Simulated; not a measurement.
# Gd4Cr2Si4C2, r2SCAN: a self-consistent calculation at fixed positions

Program: an electronic-structure code (development build), plane waves with its own PAW datasets. The cell is a known structure type with other elements put in, then strained and with its atoms displaced. It was generated, and needn't be a real material.

## Input

Lengths are in Å, energies in eV and positions fractional. Keys for the starting density, mixing and convergence are left out.

```yaml
crystal:
  lattice:
    - [7.189551, -0.156229, 0.025435]
    - [-0.156229, 7.019689, -0.246338]
    - [0.01528, -0.147989, 4.362531]
  atoms:
    - { symbol: Gd, position: [0.18734, 0.659582, 0.479445] }
    - { symbol: Gd, position: [0.361493, 0.179228, 0.505561] }
    - { symbol: Gd, position: [0.829323, 0.322187, 0.523729] }
    - { symbol: Gd, position: [0.671375, 0.836056, 0.529976] }
    - { symbol: Cr, position: [0.011873, 0.986366, 0.971891] }
    - { symbol: Cr, position: [0.489127, 0.519764, 0.958569] }
    - { symbol: Si, position: [0.384738, 0.879118, 0.987128] }
    - { symbol: Si, position: [0.117058, 0.364659, 0.996839] }
    - { symbol: Si, position: [0.625706, 0.124833, 0.978021] }
    - { symbol: Si, position: [0.843459, 0.634739, 0.943735] }
    - { symbol: C, position: [0.982171, 0.981065, 0.523359] }
    - { symbol: C, position: [0.507463, 0.488765, 0.503133] }
kpoints:
  mp_grid: { grid: [3, 3, 4], shift: [0.5, 0.5, 0.5] }
magnetization:
  spin_polarized: false
scf:
  occupations: { method: fermi_dirac }
  lower_state_search: standard
hamiltonian:
  pseudopotentials: { kind: paw }
  xc: r2scan
basis:
  ecutwfc: 500
```

## Result

- Free energy: -47179.8865 eV per cell, -3931.6572 eV per atom (its zero depends on the PAW datasets)
- Energy extrapolated to zero smearing: -47179.5737 eV per cell
- Valence electrons: 124
- k-points at the start of the run: 18
- Spin: not polarised

Electrons near each atom are the smooth valence density's integral over a sphere (radii in Å: Gd 1.40, Cr 1.40, Si 1.40, C 1.06). The spheres may overlap, only waves up to 11 Å⁻¹ are summed, and the values aren't ionic charges.

| Atom | Electrons |
|---|---|
| Gd 1 | 15.85 |
| Gd 2 | 15.93 |
| Gd 3 | 15.91 |
| Gd 4 | 16.00 |
| Cr 5 | 13.28 |
| Cr 6 | 13.34 |
| Si 7 | 3.43 |
| Si 8 | 3.24 |
| Si 9 | 3.44 |
| Si 10 | 3.29 |
| C 11 | 3.56 |
| C 12 | 3.62 |

Long-wave Fourier components of the smooth valence density, as its integral over the cell times exp(-iG·r), in electrons:

| h k l | d, Å | Re | Im |
|---|---|---|---|
| 1 0 0 | 7.184 | -4.70 | 0.56 |
| 0 1 0 | 7.002 | -0.10 | 1.19 |
| 1 -1 0 | 5.128 | 10.4 | 2.63 |
| 1 1 0 | 4.909 | 13.4 | 4.05 |
| 0 0 1 | 4.355 | -28.9 | 10.2 |
| 0 1 -1 | 3.817 | 0.49 | 2.57 |
| 1 0 1 | 3.732 | -2.05 | -3.90 |
| 1 0 -1 | 3.716 | 8.21 | -0.82 |
| 2 0 0 | 3.592 | 2.11 | 3.48 |
| 0 1 1 | 3.589 | 1.38 | 4.07 |
| 0 2 0 | 3.501 | -0.21 | 0.13 |
| 1 -1 1 | 3.411 | 22.6 | 4.74 |
| 1 1 -1 | 3.333 | 18.3 | -6.86 |
| 2 -1 0 | 3.254 | -25.9 | 1.21 |

This state isn't known to be the ground state.
